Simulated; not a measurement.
# TeClCu3S3Nb, PBE: a self-consistent calculation at fixed positions

Program: an electronic-structure code (development build), plane waves with its own PAW datasets. The cell is a crystal's, with a point defect. It was generated, and needn't be a real material.

## Input

Lengths are in Å, energies in eV and positions fractional. Keys for the starting density, mixing and convergence are left out.

```yaml
crystal:
  lattice:
    - [3.675162, 2.216273, 3.580202]
    - [-3.859925, 2.368093, 3.683276]
    - [0.039098, -4.295882, 3.454953]
  atoms:
    - { symbol: Te, position: [0.253354, 0.262434, 0.188038] }
    - { symbol: Cl, position: [0.561097, 0.578797, 0.572894] }
    - { symbol: Cu, position: [0.758473, 0.207285, 0.766381] }
    - { symbol: Cu, position: [0.779431, 0.756701, 0.191005] }
    - { symbol: Cu, position: [0.201487, 0.765988, 0.744827] }
    - { symbol: S, position: [0.965405, 0.449957, 0.964524] }
    - { symbol: S, position: [0.988614, 0.977791, 0.458958] }
    - { symbol: S, position: [0.466665, 0.952965, 0.971651] }
    - { symbol: Nb, position: [0.288647, 0.205768, 0.711542] }
kpoints:
  mp_grid: { grid: [3, 3, 4], shift: [0.5, 0.0, 0.0] }
magnetization:
  spin_polarized: false
scf:
  occupations: { method: fermi_dirac }
  lower_state_search: "off"
hamiltonian:
  pseudopotentials: { kind: paw }
  xc: pbe
basis:
  ecutwfc: 420
```

## Result

- Free energy: -35191.1899 eV per cell, -3910.1322 eV per atom (its zero depends on the PAW datasets)
- Energy extrapolated to zero smearing: -35191.0917 eV per cell
- Valence electrons: 111
- k-points at the start of the run: 19
- Spin: not polarised

Electrons near each atom are the smooth valence density's integral over a sphere (radii in Å: Te 1.40, Cl 1.28, Cu 1.40, S 1.32, Nb 1.40). The spheres may overlap, only waves up to 11 Å⁻¹ are summed, and the values aren't ionic charges.

| Atom | Electrons |
|---|---|
| Te 1 | 14.43 |
| Cl 2 | 6.25 |
| Cu 3 | 18.57 |
| Cu 4 | 18.39 |
| Cu 5 | 18.64 |
| S 6 | 5.63 |
| S 7 | 5.36 |
| S 8 | 5.74 |
| Nb 9 | 11.65 |

Long-wave Fourier components of the smooth valence density, as its integral over the cell times exp(-iG·r), in electrons:

| h k l | d, Å | Re | Im |
|---|---|---|---|
| 0 1 0 | 5.776 | 8.71 | -2.28 |
| 1 0 0 | 5.520 | 5.88 | -3.01 |
| 0 0 1 | 5.476 | 9.58 | 19.5 |
| 1 1 0 | 4.263 | -4.57 | 4.50 |
| 0 1 1 | 4.105 | 11.2 | 4.28 |
| 1 0 1 | 4.072 | 12.7 | 2.05 |
| 0 1 -1 | 3.855 | -11.3 | -6.67 |
| 1 -1 0 | 3.764 | 5.41 | -6.21 |
| 1 0 -1 | 3.726 | -9.17 | 5.13 |
| 1 1 1 | 3.568 | -17.5 | 46.7 |
| 1 1 -1 | 3.191 | -16.2 | -42.8 |
| 1 -1 1 | 3.131 | -1.88 | -43.1 |
| 1 -1 -1 | 3.074 | -7.33 | 45.2 |
| 0 2 0 | 2.888 | -46.9 | -4.57 |

This state isn't known to be the ground state.
